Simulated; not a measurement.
# GeS4Cu2Hg, PBE +U: a self-consistent calculation at fixed positions

Program: an electronic-structure code (development build), plane waves with its own PAW datasets. The cell is a known structure type with other elements put in, then strained and with its atoms displaced. It was generated, and needn't be a real material.

## Input

Lengths are in Å, energies in eV and positions fractional. Keys for the starting density, mixing and convergence are left out.

```yaml
crystal:
  lattice:
    - [0.009069, 5.527932, -0.000847]
    - [5.465738, 0.009069, 0.021634]
    - [2.716214, 2.76933, -5.294427]
  atoms:
    - { symbol: Ge, position: [0.46118, 0.512197, 0.005836] }
    - { symbol: S, position: [0.401902, 0.392082, 0.743571] }
    - { symbol: S, position: [0.602008, 0.120021, 0.295255] }
    - { symbol: S, position: [0.83171, 0.866798, 0.7462] }
    - { symbol: S, position: [0.137013, 0.576962, 0.309852] }
    - { symbol: Cu, position: [0.770867, 0.238191, 0.509122] }
    - { symbol: Cu, position: [0.266023, 0.761948, 0.481189] }
    - { symbol: Hg, position: [0.950763, 0.006273, 0.016206] }
kpoints:
  mp_grid: { grid: [4, 4, 4], shift: [0.0, 0.0, 0.5] }
magnetization:
  spin_polarized: true
scf:
  occupations: { method: fermi_dirac }
hamiltonian:
  pseudopotentials: { kind: paw }
  xc: pbe
  hubbard:
    projectors: atomic
    sites: [{ species: Cu, l: d, u_eff: 6.64 }]
    double_counting: amf
basis:
  ecutwfc: 420
```

## Result

- Free energy: -34968.5556 eV per cell, -4371.0695 eV per atom (its zero depends on the PAW datasets)
- Energy extrapolated to zero smearing: -34968.5527 eV per cell
- Valence electrons: 96
- k-points at the start of the run: 32
- Spin: collinear, with every site's spin moment under 0.01 μB

Electrons near each atom are the smooth valence density's integral over a sphere (radii in Å: Ge 1.40, S 1.32, Cu 1.40, Hg 1.40). The spheres may overlap, only waves up to 11 Å⁻¹ are summed, and the values aren't ionic charges.

| Atom | Electrons |
|---|---|
| Ge 1 | 13.16 |
| S 2 | 5.40 |
| S 3 | 5.51 |
| S 4 | 5.51 |
| S 5 | 5.58 |
| Cu 6 | 18.99 |
| Cu 7 | 18.86 |
| Hg 8 | 18.66 |

Long-wave Fourier components of the smooth valence density, as its integral over the cell times exp(-iG·r), in electrons:

| h k l | d, Å | Re | Im |
|---|---|---|---|
| 0 0 1 | 5.305 | -8.80 | -2.73 |
| 1 0 1 | 4.903 | -0.73 | 1.07 |
| 1 0 0 | 4.902 | 2.67 | 2.71 |
| 0 1 0 | 4.875 | 6.08 | -0.20 |
| 0 1 1 | 4.843 | 4.14 | -0.80 |
| 1 1 1 | 3.893 | -6.36 | 5.30 |
| 1 -1 0 | 3.880 | -7.37 | 13.7 |
| 1 1 0 | 3.147 | 50.4 | 12.6 |
| 1 -1 1 | 3.141 | 52.8 | 13.7 |
| 1 1 2 | 3.130 | 50.0 | -10.3 |
| 1 -1 -1 | 3.123 | 51.4 | -6.22 |
| 0 1 -1 | 2.980 | -0.61 | 1.32 |
| 1 0 2 | 2.979 | 10.3 | -1.10 |
| 1 0 -1 | 2.979 | 5.48 | 2.75 |

This state isn't known to be the ground state.
